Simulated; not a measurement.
# Mg2Cu4O6, a composed functional: a self-consistent calculation at fixed positions

Program: an electronic-structure code (development build), plane waves with its own PAW datasets. The cell matches entry 2002199 of the Crystallography Open Database, at 1.030 times its volume per atom.

## Input

Lengths are in Å, energies in eV and positions fractional. Keys for the starting density, mixing and convergence are left out.

```yaml
crystal:
  lattice:
    - [4.0390169, 0.0, 0.0]
    - [0.0, 9.441202, 0.0]
    - [0.0, 0.0, 3.22111598]
  atoms:
    - { symbol: Mg, position: [0.25, 0.25, 0.369] }
    - { symbol: Mg, position: [0.75, 0.75, 0.631] }
    - { symbol: Cu, position: [0.75, 0.086, 0.82] }
    - { symbol: Cu, position: [0.75, 0.414, 0.82] }
    - { symbol: Cu, position: [0.25, 0.914, 0.18] }
    - { symbol: Cu, position: [0.25, 0.586, 0.18] }
    - { symbol: O, position: [0.75, 0.25, 0.453] }
    - { symbol: O, position: [0.25, 0.75, 0.547] }
    - { symbol: O, position: [0.25, 0.094, 0.869] }
    - { symbol: O, position: [0.25, 0.406, 0.869] }
    - { symbol: O, position: [0.75, 0.906, 0.131] }
    - { symbol: O, position: [0.75, 0.594, 0.131] }
kpoints:
  mp_grid: { grid: [5, 2, 6], shift: [0.5, 0.5, 0.5] }
magnetization:
  spin_polarized: false
scf:
  occupations: { method: fermi_dirac }
  lower_state_search: "off"
hamiltonian:
  pseudopotentials: { kind: paw }
  xc: { exchange: { rpbe: 0.11, pbe: 0.89 }, correlation: lda }
basis:
  ecutwfc: 420
```

## Result

- Free energy: -33956.9869 eV per cell, -2829.7489 eV per atom (its zero depends on the PAW datasets)
- Energy extrapolated to zero smearing: -33956.8985 eV per cell
- Valence electrons: 132
- k-points at the start of the run: 9
- Spin: not polarised

Electrons near each atom are the smooth valence density's integral over a sphere (radii in Å: Mg 1.40, Cu 1.40, O 0.95). The spheres may overlap, only waves up to 11 Å⁻¹ are summed, and the values aren't ionic charges.

| Atom | Electrons |
|---|---|
| Mg 1 | 9.51 |
| Mg 2 | 9.51 |
| Cu 3 | 18.88 |
| Cu 4 | 18.88 |
| Cu 5 | 18.88 |
| Cu 6 | 18.88 |
| O 7 | 5.76 |
| O 8 | 5.76 |
| O 9 | 5.72 |
| O 10 | 5.72 |
| O 11 | 5.72 |
| O 12 | 5.72 |

Long-wave Fourier components of the smooth valence density, as its integral over the cell times exp(-iG·r), in electrons:

| h k l | d, Å | Re | Im |
|---|---|---|---|
| 0 2 0 | 4.721 | 12.2 | 0.00 |
| 1 1 0 | 3.713 | 15.7 | 0.00 |
| 1 -1 0 | 3.713 | -15.7 | 0.00 |
| 0 0 1 | 3.221 | 19.2 | 0.00 |
| 0 1 1 | 3.049 | 21.4 | 0.00 |
| 0 1 -1 | 3.049 | -21.4 | 0.00 |
| 0 2 1 | 2.661 | 32.2 | 0.00 |
| 0 2 -1 | 2.661 | 32.2 | 0.00 |
| 1 0 1 | 2.518 | -43.8 | 0.00 |
| 1 0 -1 | 2.518 | 43.8 | 0.00 |
| 1 3 0 | 2.482 | 42.6 | 0.00 |
| 1 -3 0 | 2.482 | -42.6 | 0.00 |
| 1 1 1 | 2.433 | 7.08 | 0.00 |
| 1 1 -1 | 2.433 | 7.08 | 0.00 |

This state isn't known to be the ground state.
